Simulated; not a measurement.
# Ca7N2Tl3, PBE: a self-consistent calculation at fixed positions

Program: an electronic-structure code (development build), plane waves with its own PAW datasets. The cell is strained, with displaced atoms. It was generated, and needn't be a real material.

## Input

Lengths are in Å, energies in eV and positions fractional. Keys for the starting density, mixing and convergence are left out.

```yaml
crystal:
  lattice:
    - [4.996539, 0.234894, 0.071863]
    - [1.904796, -12.202103, 0.156744]
    - [-0.07157, 0.047622, -5.070669]
  atoms:
    - { symbol: Ca, position: [0.0085, 0.000823, 0.961403] }
    - { symbol: "N", position: [0.099324, 0.789927, 0.010967] }
    - { symbol: "N", position: [0.949322, 0.190309, 0.019635] }
    - { symbol: Ca, position: [0.456412, 0.196235, 0.992819] }
    - { symbol: Ca, position: [0.607175, 0.810832, 0.983396] }
    - { symbol: Ca, position: [0.27002, 0.597668, 0.082707] }
    - { symbol: Ca, position: [0.827736, 0.400674, 0.969973] }
    - { symbol: Tl, position: [0.294848, 0.431306, 0.489494] }
    - { symbol: Tl, position: [0.72934, 0.574775, 0.483187] }
    - { symbol: Tl, position: [0.518833, 0.991349, 0.473988] }
    - { symbol: Ca, position: [0.14286, 0.799656, 0.494882] }
    - { symbol: Ca, position: [0.926956, 0.215213, 0.54547] }
kpoints:
  mp_grid: { grid: [4, 2, 4], shift: [0.0, 0.5, 0.0] }
magnetization:
  spin_polarized: false
scf:
  occupations: { method: fermi_dirac }
  lower_state_search: "off"
hamiltonian:
  pseudopotentials: { kind: paw }
  xc: pbe
basis:
  ecutwfc: 420
```

## Result

- Free energy: -47824.0601 eV per cell, -3985.3383 eV per atom (its zero depends on the PAW datasets)
- Energy extrapolated to zero smearing: -47823.9442 eV per cell
- Valence electrons: 119
- k-points at the start of the run: 16
- Spin: not polarised

Electrons near each atom are the smooth valence density's integral over a sphere (radii in Å: Ca 1.40, N 1.02, Tl 1.40). The spheres may overlap, only waves up to 11 Å⁻¹ are summed, and the values aren't ionic charges.

| Atom | Electrons |
|---|---|
| Ca 1 | 8.51 |
| N 2 | 4.65 |
| N 3 | 4.68 |
| Ca 4 | 8.47 |
| Ca 5 | 8.48 |
| Ca 6 | 8.52 |
| Ca 7 | 8.45 |
| Tl 8 | 11.38 |
| Tl 9 | 11.36 |
| Tl 10 | 11.34 |
| Ca 11 | 8.47 |
| Ca 12 | 8.47 |

Long-wave Fourier components of the smooth valence density, as its integral over the cell times exp(-iG·r), in electrons:

| h k l | d, Å | Re | Im |
|---|---|---|---|
| 0 1 0 | 12.276 | -1.19 | 0.79 |
| 0 2 0 | 6.138 | 3.97 | 1.58 |
| 0 0 1 | 5.068 | 0.84 | -1.78 |
| 1 0 0 | 4.972 | 2.47 | -0.92 |
| 1 1 0 | 4.790 | 6.09 | -2.52 |
| 0 1 -1 | 4.720 | 3.15 | -5.62 |
| 0 1 1 | 4.650 | 13.0 | 2.63 |
| 1 -1 0 | 4.445 | -5.86 | 4.87 |
| 0 3 0 | 4.092 | -13.1 | 2.55 |
| 1 2 0 | 4.083 | -5.71 | 2.20 |
| 0 2 -1 | 3.950 | -10.4 | 1.67 |
| 0 2 1 | 3.868 | -18.4 | -4.60 |
| 1 -2 0 | 3.675 | -12.8 | 0.07 |
| 1 0 -1 | 3.595 | 11.3 | -2.14 |

This state isn't known to be the ground state.
